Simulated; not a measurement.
# SiCoO3, a composed functional: a self-consistent calculation at fixed positions

Program: an electronic-structure code (development build), plane waves with its own PAW datasets. The cell is a known structure type with other elements put in, at an estimated volume. It was generated, and needn't be a real material.

## Input

Lengths are in Å, energies in eV and positions fractional. Keys for the starting density, mixing and convergence are left out.

```yaml
crystal:
  lattice:
    - [3.46168794, 0.0, 0.0]
    - [0.0, 3.46168794, 0.0]
    - [0.0, 0.0, 3.48992437]
  atoms:
    - { symbol: Si, position: [0.0, 0.0, 0.0] }
    - { symbol: Co, position: [0.5, 0.5, 0.522], spin: 3.0 }
    - { symbol: O, position: [0.5, 0.5, 0.979] }
    - { symbol: O, position: [0.5, 0.0, 0.488] }
    - { symbol: O, position: [0.0, 0.5, 0.488] }
kpoints:
  mp_grid: { grid: [5, 5, 5], shift: [0, 0, 0] }
magnetization:
  spin_polarized: true
scf:
  occupations: { method: cold, width: 0.2945 }
hamiltonian:
  pseudopotentials: { kind: paw }
  xc: { exchange: pbesol, correlation: pbesol, exx: { coeff: 0.372 } }
basis:
  ecutwfc: 420
```

## Result

- Free energy: -7417.3340 eV per cell, -1483.4668 eV per atom (its zero depends on the PAW datasets)
- Energy extrapolated to zero smearing: -7417.3321 eV per cell
- Valence electrons: 39
- k-points at the start of the run: 18
- Spin: collinear, with every site's spin moment under 0.01 μB

Electrons near each atom are the smooth valence density's integral over a sphere (radii in Å: Si 1.40, Co 1.39, O 0.95). The spheres may overlap, only waves up to 11 Å⁻¹ are summed, and the values aren't ionic charges.

| Atom | Electrons |
|---|---|
| Si 1 | 2.58 |
| Co 2 | 20.50 |
| O 3 | 5.93 |
| O 4 | 5.88 |
| O 5 | 5.88 |

Long-wave Fourier components of the smooth valence density, as the integral over the cell of the density times exp(-iG·r), in electrons:

| h k l | d, Å | Re | Im |
|---|---|---|---|
| 0 0 1 | 3.490 | -16.8 | 1.74 |
| 0 1 0 | 3.462 | -16.8 | 0.00 |
| 1 0 0 | 3.462 | -16.8 | 0.00 |
| 0 1 1 | 2.458 | 7.50 | -2.05 |
| 0 1 -1 | 2.458 | 7.50 | 2.05 |
| 1 0 1 | 2.458 | 7.50 | -2.05 |
| 1 0 -1 | 2.458 | 7.50 | 2.05 |
| 1 1 0 | 2.448 | 7.54 | 0.00 |
| 1 -1 0 | 2.448 | 7.54 | 0.00 |
| 1 1 1 | 2.004 | -0.37 | 2.22 |
| 1 1 -1 | 2.004 | -0.37 | -2.22 |
| 1 -1 1 | 2.004 | -0.37 | 2.22 |
| 1 -1 -1 | 2.004 | -0.37 | -2.22 |
| 0 0 2 | 1.745 | 15.2 | -0.92 |

This state isn't known to be the ground state. A hybrid can settle in a wrong state on a partly filled d or f shell, so these values are doubtful.
